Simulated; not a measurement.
# Cs3Sb2O8HS, r2SCAN: a self-consistent calculation at fixed positions

Program: an electronic-structure code (development build), plane waves with its own PAW datasets. The cell is a crystal's, with a point defect. It was generated, and needn't be a real material.

## Input

Lengths are in Å, energies in eV and positions fractional. Keys for the starting density, mixing and convergence are left out.

```yaml
crystal:
  lattice:
    - [5.566537, 3.289014, 0.06051]
    - [5.530435, -3.227398, -0.009195]
    - [3.237624, -0.067051, -7.885019]
  atoms:
    - { symbol: Cs, position: [0.003375, 0.99902, 0.999379] }
    - { symbol: Cs, position: [0.199623, 0.193737, 0.392781] }
    - { symbol: Cs, position: [0.795019, 0.816388, 0.60521] }
    - { symbol: Sb, position: [0.428267, 0.426462, 0.77098] }
    - { symbol: Sb, position: [0.573899, 0.573816, 0.237066] }
    - { symbol: O, position: [0.697586, 0.268058, 0.312576] }
    - { symbol: O, position: [0.73126, 0.308757, 0.691447] }
    - { symbol: O, position: [0.308543, 0.720188, 0.690882] }
    - { symbol: O, position: [0.270837, 0.70214, 0.312162] }
    - { symbol: O, position: [0.384612, 0.390087, 0.97568] }
    - { symbol: O, position: [0.610325, 0.608597, 0.020325] }
    - { symbol: O, position: [0.285854, 0.2916, 0.734404] }
    - { symbol: O, position: [0.70974, 0.712513, 0.266812] }
    - { symbol: H, position: [0.49697, 0.513324, 0.996549] }
    - { symbol: S, position: [0.495651, 0.056789, 0.003954] }
kpoints:
  mp_grid: { grid: [3, 4, 3], shift: [0.5, 0.5, 0.0] }
magnetization:
  spin_polarized: false
scf:
  occupations: { method: fermi_dirac }
  lower_state_search: "off"
hamiltonian:
  pseudopotentials: { kind: paw }
  xc: r2scan
basis:
  ecutwfc: 500
```

## Result

- Free energy: -35512.3782 eV per cell, -2367.4919 eV per atom (its zero depends on the PAW datasets)
- Energy extrapolated to zero smearing: -35512.2319 eV per cell
- Valence electrons: 112
- k-points at the start of the run: 18
- Spin: not polarised

Electrons near each atom are the smooth valence density's integral over a sphere (radii in Å: Cs 1.40, Sb 1.40, O 0.95, H 0.66, S 1.32). The spheres may overlap, only waves up to 11 Å⁻¹ are summed, and the values aren't ionic charges.

| Atom | Electrons |
|---|---|
| Cs 1 | 6.71 |
| Cs 2 | 6.69 |
| Cs 3 | 6.68 |
| Sb 4 | 16.80 |
| Sb 5 | 16.28 |
| O 6 | 5.86 |
| O 7 | 5.82 |
| O 8 | 5.95 |
| O 9 | 5.83 |
| O 10 | 6.05 |
| O 11 | 5.89 |
| O 12 | 5.82 |
| O 13 | 5.89 |
| H 14 | 0.66 |
| S 15 | 5.26 |

Long-wave Fourier components of the smooth valence density, as its integral over the cell times exp(-iG·r), in electrons:

| h k l | d, Å | Re | Im |
|---|---|---|---|
| 0 0 1 | 7.899 | 6.09 | 0.02 |
| 1 0 0 | 5.550 | -33.5 | -0.07 |
| 0 1 0 | 5.458 | -23.9 | -1.46 |
| 1 1 1 | 5.319 | -19.9 | 1.97 |
| 1 1 0 | 5.142 | 21.8 | 0.95 |
| 0 1 1 | 5.031 | 12.4 | -2.48 |
| 1 0 1 | 4.995 | 4.43 | -0.81 |
| 1 0 -1 | 4.192 | -23.8 | -0.50 |
| 0 1 -1 | 4.093 | -17.6 | -0.64 |
| 0 0 2 | 3.949 | -25.2 | 1.62 |
| 1 1 2 | 3.924 | -18.8 | 2.52 |
| 1 1 -1 | 3.718 | 24.8 | 0.92 |
| 0 1 2 | 3.592 | 32.4 | -2.08 |
| 1 0 2 | 3.541 | 25.8 | -1.09 |

This state isn't known to be the ground state.
